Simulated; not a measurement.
# Rb3AuO, PBE: a self-consistent calculation at fixed positions

Program: an electronic-structure code (development build), plane waves with its own PAW datasets. The cell is disordered. It was generated, and needn't be a real material.

## Input

Lengths are in Å, energies in eV and positions fractional. Keys for the starting density, mixing and convergence are left out.

```yaml
crystal:
  lattice:
    - [5.962632, -0.102315, -1.15656]
    - [-1.079209, 5.669475, -0.301816]
    - [0.06116, 0.512341, 5.191625]
  atoms:
    - { symbol: Rb, position: [0.535436, 0.908435, 0.852866] }
    - { symbol: Rb, position: [0.754992, 0.312734, 0.340561] }
    - { symbol: Rb, position: [0.108485, 0.88971, 0.278438] }
    - { symbol: Au, position: [0.086153, 0.509292, 0.852025] }
    - { symbol: O, position: [0.639934, 0.525208, 0.708103] }
kpoints:
  mp_grid: { grid: [3, 3, 4], shift: [0.5, 0.5, 0.0] }
magnetization:
  spin_polarized: false
scf:
  occupations: { method: fermi_dirac }
  lower_state_search: "off"
hamiltonian:
  pseudopotentials: { kind: paw }
  xc: pbe
basis:
  ecutwfc: 420
```

## Result

- Free energy: -23516.9694 eV per cell, -4703.3939 eV per atom (its zero depends on the PAW datasets)
- Energy extrapolated to zero smearing: -23516.9420 eV per cell
- Valence electrons: 52
- k-points at the start of the run: 19
- Spin: not polarised

Electrons near each atom are the smooth valence density's integral over a sphere (radii in Å: Rb 1.40, Au 1.40, O 0.95). The spheres may overlap, only waves up to 11 Å⁻¹ are summed, and the values aren't ionic charges.

| Atom | Electrons |
|---|---|
| Rb 1 | 7.50 |
| Rb 2 | 7.50 |
| Rb 3 | 7.46 |
| Au 4 | 17.75 |
| O 5 | 5.41 |

Long-wave Fourier components of the smooth valence density, as the integral over the cell of the density times exp(-iG·r), in electrons:

| h k l | d, Å | Re | Im |
|---|---|---|---|
| 1 0 0 | 5.872 | 9.36 | -0.03 |
| 0 1 0 | 5.674 | -14.2 | 3.62 |
| 0 0 1 | 5.132 | 7.50 | 11.9 |
| 1 -1 0 | 4.521 | -18.0 | -0.25 |
| 1 0 -1 | 4.250 | 1.84 | -5.14 |
| 0 1 1 | 3.822 | -8.60 | -10.8 |
| 0 1 -1 | 3.790 | 0.70 | 18.8 |
| 1 1 0 | 3.748 | -3.58 | -0.43 |
| 1 -1 -1 | 3.659 | 3.10 | 14.5 |
| 1 0 1 | 3.567 | 6.03 | -8.55 |
| 1 1 -1 | 3.192 | -10.3 | 22.5 |
| 1 -1 1 | 3.177 | -17.1 | 2.67 |
| 2 0 0 | 2.936 | 4.95 | -20.1 |
| 1 1 1 | 2.884 | -12.9 | -10.4 |

This state isn't known to be the ground state.
